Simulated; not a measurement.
# PSiN2C2SnH13, PBE: a self-consistent calculation at fixed positions

Program: an electronic-structure code (development build), plane waves with its own PAW datasets. The system is an isolated atom, molecule or cluster in a periodic box.

## Input

Lengths are in Å, energies in eV and positions fractional. Keys for the starting density, mixing and convergence are left out.

```yaml
crystal:
  lattice:
    - [15.910445, 0.0, 0.0]
    - [0.0, 17.778022, 0.0]
    - [0.0, 0.0, 15.873218]
  atoms:
    - { symbol: P, position: [0.533550138, 0.534183122, 0.635083745] }
    - { symbol: Si, position: [0.494602629, 0.520561833, 0.503807906] }
    - { symbol: "N", position: [0.390058495, 0.482761042, 0.498643943] }
    - { symbol: C, position: [0.389986139, 0.406898331, 0.535432375] }
    - { symbol: C, position: [0.428619279, 0.350942153, 0.474726117] }
    - { symbol: "N", position: [0.639697203, 0.565723654, 0.613081484] }
    - { symbol: Sn, position: [0.498661511, 0.645695841, 0.433171834] }
    - { symbol: H, position: [0.500481177, 0.600506064, 0.644754335] }
    - { symbol: H, position: [0.55255413, 0.471075509, 0.460808232] }
    - { symbol: H, position: [0.356635775, 0.514423045, 0.533846435] }
    - { symbol: H, position: [0.429166066, 0.408702538, 0.593316584] }
    - { symbol: H, position: [0.329418926, 0.393611889, 0.552430894] }
    - { symbol: H, position: [0.406800393, 0.294813533, 0.490645579] }
    - { symbol: H, position: [0.407569897, 0.364038329, 0.412419844] }
    - { symbol: H, position: [0.495060653, 0.352023057, 0.476323189] }
    - { symbol: H, position: [0.666103884, 0.528160854, 0.572987185] }
    - { symbol: H, position: [0.670581074, 0.564426253, 0.669808517] }
    - { symbol: H, position: [0.537180293, 0.637244671, 0.330191483] }
    - { symbol: H, position: [0.400999179, 0.681173902, 0.425861959] }
    - { symbol: H, position: [0.56178616, 0.705186467, 0.488182428] }
kpoints:
  mp_grid: { grid: [1, 1, 1], shift: [0.0, 0.0, 0.0] }
magnetization:
  spin_polarized: false
scf:
  occupations: { method: fermi_dirac }
  lower_state_search: "off"
hamiltonian:
  pseudopotentials: { kind: paw }
  xc: pbe
basis:
  ecutwfc: 420
```

## Result

- Free energy: -8891.9207 eV per cell, -444.5960 eV per atom (its zero depends on the PAW datasets)
- Energy extrapolated to zero smearing: -8891.9207 eV per cell
- Valence electrons: 54
- k-points at the start of the run: 1
- Spin: not polarised

Electrons near each atom are the smooth valence density's integral over a sphere (radii in Å: P 1.39, Si 1.40, N 1.02, C 1.06, Sn 1.40, H 0.66). The spheres may overlap, only waves up to 11 Å⁻¹ are summed, and the values aren't ionic charges.

| Atom | Electrons |
|---|---|
| P 1 | 5.27 |
| Si 2 | 4.24 |
| N 3 | 5.43 |
| C 4 | 4.79 |
| C 5 | 4.72 |
| N 6 | 5.31 |
| Sn 7 | 12.62 |
| H 8 | 0.85 |
| H 9 | 0.75 |
| H 10 | 1.10 |
| H 11 | 0.87 |
| H 12 | 0.97 |
| H 13 | 0.88 |
| H 14 | 0.90 |
| H 15 | 0.92 |
| H 16 | 0.97 |
| H 17 | 0.94 |
| H 18 | 0.64 |
| H 19 | 0.67 |
| H 20 | 0.66 |

Long-wave Fourier components of the smooth valence density, as its integral over the cell times exp(-iG·r), in electrons:

| h k l | d, Å | Re | Im |
|---|---|---|---|
| 0 1 0 | 17.778 | -41.0 | 8.60 |
| 1 0 0 | 15.910 | -45.9 | -3.91 |
| 0 0 1 | 15.873 | -46.6 | 2.25 |
| 1 1 0 | 11.856 | 27.5 | -6.25 |
| 1 -1 0 | 11.856 | 41.0 | 11.0 |
| 0 1 1 | 11.840 | 37.5 | -10.7 |
| 0 1 -1 | 11.840 | 32.6 | -1.46 |
| 1 0 1 | 11.237 | 35.9 | 5.15 |
| 1 0 -1 | 11.237 | 43.4 | 5.53 |
| 1 1 1 | 9.499 | -23.1 | 3.54 |
| 1 1 -1 | 9.499 | -23.9 | 1.72 |
| 1 -1 1 | 9.499 | -29.1 | -5.79 |
| 1 -1 -1 | 9.499 | -41.3 | -14.4 |
| 0 2 0 | 8.889 | 13.7 | -10.5 |

This state isn't known to be the ground state.
